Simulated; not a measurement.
# AgO2Cu, PBE: a self-consistent calculation at fixed positions

Program: an electronic-structure code (development build), plane waves with its own PAW datasets. The cell matches entry 3000420 of the Crystallography Open Database, at 1.044 times its volume per atom.

## Input

Lengths are in Å, energies in eV and positions fractional. Keys for the starting density, mixing and convergence are left out.

```yaml
crystal:
  lattice:
    - [3.082735, 0.0, 0.0]
    - [-1.541368, 2.669729, 0.0]
    - [-1.541368, 0.889906, 6.285641]
  atoms:
    - { symbol: Ag, position: [0.0, 0.0, 0.0] }
    - { symbol: O, position: [0.1112, 0.8888, 0.3336] }
    - { symbol: O, position: [0.8888, 0.1112, 0.6664] }
    - { symbol: Cu, position: [0.5, 0.5, 0.5] }
kpoints:
  mp_grid: { grid: [7, 7, 3], shift: [0.0, 0.0, 0.0] }
magnetization:
  spin_polarized: false
scf:
  occupations: { method: fermi_dirac, width: 0.01 }
  lower_state_search: "off"
hamiltonian:
  pseudopotentials: { kind: paw }
  xc: pbe
basis:
  ecutwfc: 420
```

## Result

- Free energy: -15346.7861 eV per cell, -3836.6965 eV per atom (its zero depends on the PAW datasets)
- Energy extrapolated to zero smearing: -15346.7854 eV per cell
- Valence electrons: 50
- k-points at the start of the run: 44
- Spin: not polarised

Electrons near each atom are the smooth valence density's integral over a sphere (radii in Å: Ag 1.40, O 0.95, Cu 1.40). The spheres may overlap, only waves up to 11 Å⁻¹ are summed, and the values aren't ionic charges.

| Atom | Electrons |
|---|---|
| Ag 1 | 18.07 |
| O 2 | 5.56 |
| O 3 | 5.56 |
| Cu 4 | 18.84 |

Long-wave Fourier components of the smooth valence density, as the integral over the cell of the density times exp(-iG·r), in electrons:

| h k l | d, Å | Re | Im |
|---|---|---|---|
| 0 0 1 | 6.286 | -6.18 | 0.00 |
| 0 0 2 | 3.143 | 23.2 | 0.00 |
| 1 -1 -1 | 2.643 | 3.94 | 0.00 |
| 0 1 0 | 2.643 | 3.94 | 0.00 |
| 1 0 0 | 2.643 | 3.94 | 0.00 |
| 0 1 1 | 2.569 | 25.8 | 0.00 |
| 1 -1 0 | 2.569 | 25.8 | 0.00 |
| 1 0 -1 | 2.569 | 25.8 | 0.00 |
| 0 1 -1 | 2.323 | 16.0 | 0.00 |
| 1 0 1 | 2.323 | 16.0 | 0.00 |
| 1 -1 -2 | 2.323 | 16.0 | 0.00 |
| 1 0 -2 | 2.179 | -8.92 | 0.00 |
| 1 -1 1 | 2.179 | -8.92 | 0.00 |
| 0 1 2 | 2.179 | -8.92 | 0.00 |

This state isn't known to be the ground state.
